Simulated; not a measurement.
# Sn8Ru2Ce2, a composed functional: a self-consistent calculation at fixed positions

Program: an electronic-structure code (development build), plane waves with its own PAW datasets. The cell is a known structure type with other elements put in, then strained and with its atoms displaced. It was generated, and needn't be a real material.

## Input

Lengths are in Å, energies in eV and positions fractional. Keys for the starting density, mixing and convergence are left out.

```yaml
crystal:
  lattice:
    - [0.000221, 7.076843, 0.021363]
    - [7.094352, 0.000221, 0.019383]
    - [3.530949, 3.520526, -5.963538]
  atoms:
    - { symbol: Sn, position: [0.660693, 0.507156, 0.287871] }
    - { symbol: Sn, position: [0.52983, 0.034954, 0.266851] }
    - { symbol: Sn, position: [0.026402, 0.200118, 0.274885] }
    - { symbol: Sn, position: [0.17315, 0.726463, 0.27154] }
    - { symbol: Sn, position: [0.799161, 0.311208, 0.720074] }
    - { symbol: Sn, position: [0.004466, 0.808244, 0.731713] }
    - { symbol: Sn, position: [0.443517, 0.974574, 0.708364] }
    - { symbol: Sn, position: [0.299206, 0.477978, 0.710962] }
    - { symbol: Ru, position: [0.276153, 0.259058, 0.499727] }
    - { symbol: Ru, position: [0.780136, 0.785918, 0.457854] }
    - { symbol: Ce, position: [0.999663, 0.983105, 0.99838] }
    - { symbol: Ce, position: [0.50525, 0.511909, 0.979961] }
kpoints:
  mp_grid: { grid: [3, 3, 3], shift: [0.5, 0.0, 0.0] }
magnetization:
  spin_polarized: false
scf:
  occupations: { method: cold, width: 0.0345 }
  lower_state_search: standard
hamiltonian:
  pseudopotentials: { kind: paw }
  xc: { exchange: r2scan, correlation: pbesol }
basis:
  ecutwfc: 500
```

## Result

- Free energy: -73378.4502 eV per cell, -6114.8708 eV per atom (its zero depends on the PAW datasets)
- Energy extrapolated to zero smearing: -73378.4505 eV per cell
- Valence electrons: 168
- k-points at the start of the run: 14
- Spin: not polarised

Electrons near each atom are the smooth valence density's integral over a sphere (radii in Å: Sn 1.40, Ru 1.40, Ce 1.40). The spheres may overlap, only waves up to 11 Å⁻¹ are summed, and the values aren't ionic charges.

| Atom | Electrons |
|---|---|
| Sn 1 | 12.32 |
| Sn 2 | 12.25 |
| Sn 3 | 12.20 |
| Sn 4 | 12.29 |
| Sn 5 | 12.19 |
| Sn 6 | 12.26 |
| Sn 7 | 12.33 |
| Sn 8 | 12.24 |
| Ru 9 | 15.19 |
| Ru 10 | 15.11 |
| Ce 11 | 9.59 |
| Ce 12 | 9.41 |

Long-wave Fourier components of the smooth valence density, as its integral over the cell times exp(-iG·r), in electrons:

| h k l | d, Å | Re | Im |
|---|---|---|---|
| 0 1 0 | 6.117 | 3.77 | 0.06 |
| 1 0 0 | 6.108 | 0.36 | -4.46 |
| 0 1 1 | 6.088 | 0.69 | -0.49 |
| 1 0 1 | 6.075 | 9.14 | 1.76 |
| 0 0 1 | 5.984 | -26.4 | -2.85 |
| 1 1 1 | 5.010 | 22.6 | -2.76 |
| 1 -1 0 | 5.010 | 19.0 | -8.30 |
| 1 1 0 | 3.857 | 0.27 | 6.47 |
| 1 -1 -1 | 3.842 | -7.58 | 5.69 |
| 1 -1 1 | 3.841 | -6.56 | -3.81 |
| 1 1 2 | 3.826 | -13.2 | 5.83 |
| 0 2 1 | 3.547 | -0.14 | -0.89 |
| 2 0 1 | 3.538 | -4.86 | -11.3 |
| 0 1 -1 | 3.485 | -1.78 | 5.37 |

This state isn't known to be the ground state.
